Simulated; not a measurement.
# IrRb2F6, a composed functional: a self-consistent calculation at fixed positions

Program: an electronic-structure code (development build), plane waves with its own PAW datasets. The cell is strained, with displaced atoms. It was generated, and needn't be a real material.

## Input

Lengths are in Å, energies in eV and positions fractional. Keys for the starting density, mixing and convergence are left out.

```yaml
crystal:
  lattice:
    - [2.994913, 5.110633, 0.18729]
    - [-3.115128, 5.180039, 0.033333]
    - [0.12359, 0.102253, 4.743624]
  atoms:
    - { symbol: Ir, position: [0.012076, 0.009775, 0.490936] }
    - { symbol: Rb, position: [0.675003, 0.665366, 0.189191] }
    - { symbol: Rb, position: [0.336176, 0.329158, 0.785919] }
    - { symbol: F, position: [0.137432, 0.159618, 0.315391] }
    - { symbol: F, position: [0.69536, 0.151829, 0.293092] }
    - { symbol: F, position: [0.148883, 0.680434, 0.273973] }
    - { symbol: F, position: [0.306872, 0.850575, 0.727208] }
    - { symbol: F, position: [0.842152, 0.841724, 0.696709] }
    - { symbol: F, position: [0.852233, 0.290176, 0.687426] }
kpoints:
  mp_grid: { grid: [2, 2, 3], shift: [0, 0, 0] }
magnetization:
  spin_polarized: false
scf:
  occupations: { method: methfessel_paxton, width: 0.0147 }
hamiltonian:
  pseudopotentials: { kind: paw }
  xc:
    exchange: hjs_pbesol
    correlation: pbesol
    exx: { coeff: 0.326, omega: 0.176 }
basis:
  ecutwfc: 420
```

## Result

The hybrid ran on the mesh above. Its free energy and density were then corrected to a 4×4×4 mesh, by adding the change that a PBEsol run showed between the two meshes.

- Free energy: -23144.4842 eV per cell, -2571.6094 eV per atom (its zero depends on the PAW datasets)
- Valence electrons: 77
- k-points at the start of the run: 8
- Spin: not polarised

Electrons near each atom are the smooth valence density's integral over a sphere (radii in Å: Ir 1.40, Rb 1.40, F 0.96). The spheres may overlap, only waves up to 11 Å⁻¹ are summed, and the values aren't ionic charges.

| Atom | Electrons |
|---|---|
| Ir 1 | 17.86 |
| Rb 2 | 7.45 |
| Rb 3 | 7.45 |
| F 4 | 7.09 |
| F 5 | 6.77 |
| F 6 | 6.74 |
| F 7 | 6.76 |
| F 8 | 6.77 |
| F 9 | 6.91 |

Long-wave Fourier components of the smooth valence density, as its integral over the cell times exp(-iG·r), in electrons:

| h k l | d, Å | Re | Im |
|---|---|---|---|
| 0 1 0 | 5.306 | 17.5 | -1.26 |
| 1 0 0 | 5.192 | 18.2 | -0.26 |
| 1 1 0 | 5.141 | 16.6 | -1.27 |
| 0 0 1 | 4.736 | -20.1 | -0.47 |
| 1 0 1 | 3.620 | -14.8 | -1.92 |
| 0 1 -1 | 3.573 | -15.6 | 2.77 |
| 1 1 1 | 3.562 | -13.8 | 0.97 |
| 0 1 1 | 3.494 | -15.1 | 4.51 |
| 1 1 -1 | 3.409 | -14.6 | 2.50 |
| 1 0 -1 | 3.389 | -16.7 | 1.64 |
| 1 -1 0 | 3.051 | 8.08 | 1.17 |
| 1 2 0 | 3.020 | 7.76 | -4.71 |
| 2 1 0 | 2.957 | 7.37 | -2.59 |
| 0 2 0 | 2.653 | -10.3 | -2.55 |

This state isn't known to be the ground state.
